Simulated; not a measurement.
# Mo2C, r2SCAN: a self-consistent calculation at fixed positions

Program: an electronic-structure code (development build), plane waves with its own PAW datasets. The system is an isolated atom, molecule or cluster in a periodic box.

## Input

Lengths are in Å, energies in eV and positions fractional. Keys for the starting density, mixing and convergence are left out.

```yaml
crystal:
  lattice:
    - [10.443239, 0.0, 0.0]
    - [0.0, 10.622925, 0.0]
    - [0.0, 0.0, 11.028573]
  atoms:
    - { symbol: Mo, position: [0.599109989, 0.394108985, 0.620386969], spin: 2 }
    - { symbol: C, position: [0.502044464, 0.505208676, 0.498813305] }
    - { symbol: Mo, position: [0.400890011, 0.605891015, 0.379613031], spin: 2 }
kpoints:
  mp_grid: { grid: [1, 1, 1], shift: [0.0, 0.0, 0.0] }
magnetization:
  spin_polarized: true
scf:
  occupations: { method: fermi_dirac, width: 0.0212 }
hamiltonian:
  pseudopotentials: { kind: paw }
  xc: r2scan
basis:
  ecutwfc: 500
```

## Result

- Free energy: -10175.1784 eV per cell, -3391.7261 eV per atom (its zero depends on the PAW datasets)
- Energy extrapolated to zero smearing: -10175.1784 eV per cell
- Valence electrons: 32
- k-points at the start of the run: 1
- Spin: collinear
- Total spin moment of the cell: about 8.0 μB

Electrons near each atom are the smooth valence density's integral over a sphere (radii in Å: Mo 1.40, C 1.06). The spheres may overlap, only waves up to 11 Å⁻¹ are summed, and the values aren't ionic charges. The spin moments are the program's own, from other spheres that don't overlap.

| Atom | Electrons | Spin moment, μB |
|---|---|---|
| Mo 1 | 12.39 | 2.07 |
| C 2 | 3.60 | -0.67 |
| Mo 3 | 12.45 | 1.90 |

Long-wave Fourier components of the smooth valence density, as its integral over the cell times exp(-iG·r), in electrons:

| h k l | d, Å | Re | Im |
|---|---|---|---|
| 0 0 1 | 11.029 | -23.4 | -0.03 |
| 0 1 0 | 10.623 | -24.8 | 0.14 |
| 1 0 0 | 10.443 | -25.4 | 0.06 |
| 0 1 1 | 7.651 | 28.7 | -0.11 |
| 0 1 -1 | 7.651 | 7.89 | -0.16 |
| 1 0 1 | 7.583 | 8.92 | -0.01 |
| 1 0 -1 | 7.583 | 28.5 | -0.09 |
| 1 1 0 | 7.447 | 28.6 | -0.19 |
| 1 -1 0 | 7.447 | 11.1 | 0.08 |
| 1 1 1 | 6.172 | -21.6 | 0.15 |
| 1 1 -1 | 6.172 | -20.3 | 0.20 |
| 1 -1 1 | 6.172 | 6.79 | -0.11 |
| 1 -1 -1 | 6.172 | -24.1 | -0.05 |
| 0 0 2 | 5.514 | 5.15 | 0.06 |

This state isn't known to be the ground state.
